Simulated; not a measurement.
# P2Sc2, a composed functional: a self-consistent calculation at fixed positions

Program: an electronic-structure code (development build), plane waves with its own PAW datasets. The cell is strained, with displaced atoms. It was generated, and needn't be a real material.

## Input

Lengths are in Å, energies in eV and positions fractional. Keys for the starting density, mixing and convergence are left out.

```yaml
crystal:
  lattice:
    - [-2.701911, 5.37577, 2.695467]
    - [2.670778, -0.01686, 2.698054]
    - [2.654482, 2.664453, -0.000564]
  atoms:
    - { symbol: P, position: [0.229933, 0.86173, 0.48497] }
    - { symbol: P, position: [0.803333, 0.270916, 0.522445] }
    - { symbol: Sc, position: [0.968491, 0.917306, 0.082903] }
    - { symbol: Sc, position: [0.495577, 0.533743, 0.985104] }
kpoints:
  mp_grid: { grid: [2, 3, 4], shift: [0, 0, 0] }
magnetization:
  spin_polarized: false
scf:
  occupations: { method: fermi_dirac }
hamiltonian:
  pseudopotentials: { kind: paw }
  xc: { exchange: pbesol, correlation: pbesol, exx: { coeff: 0.299 } }
basis:
  ecutwfc: 420
```

## Result

The hybrid ran on the mesh above. Its free energy and density were then corrected to a 3×6×6 mesh, by adding the change that a PBEsol run showed between the two meshes.

- Free energy: -5737.8464 eV per cell, -1434.4616 eV per atom (its zero depends on the PAW datasets)
- Valence electrons: 32
- k-points at the start of the run: 14
- Spin: not polarised

Electrons near each atom are the smooth valence density's integral over a sphere (radii in Å: P 1.39, Sc 1.40). The spheres may overlap, only waves up to 11 Å⁻¹ are summed, and the values aren't ionic charges.

| Atom | Electrons |
|---|---|
| P 1 | 4.67 |
| P 2 | 4.89 |
| Sc 3 | 9.93 |
| Sc 4 | 9.32 |

Long-wave Fourier components of the smooth valence density, as the integral over the cell of the density times exp(-iG·r), in electrons:

| h k l | d, Å | Re | Im |
|---|---|---|---|
| 1 0 0 | 6.218 | 1.73 | 1.35 |
| 0 1 0 | 3.253 | 0.46 | 4.22 |
| 1 0 1 | 3.223 | -1.67 | -2.75 |
| 0 1 1 | 3.214 | -0.49 | 1.09 |
| 1 -1 0 | 3.111 | 9.03 | -1.66 |
| 2 0 0 | 3.109 | 8.79 | 3.69 |
| 0 0 1 | 3.086 | 7.98 | -2.54 |
| 1 1 1 | 3.085 | 9.30 | 2.82 |
| 1 1 0 | 2.698 | 12.2 | 1.27 |
| 2 0 1 | 2.680 | 13.4 | -0.45 |
| 1 -1 -1 | 2.670 | 13.5 | 2.77 |
| 2 -1 0 | 2.470 | -1.22 | -2.39 |
| 2 1 1 | 2.461 | -0.82 | 2.67 |
| 1 0 -1 | 2.458 | -1.43 | 3.77 |

This state isn't known to be the ground state.
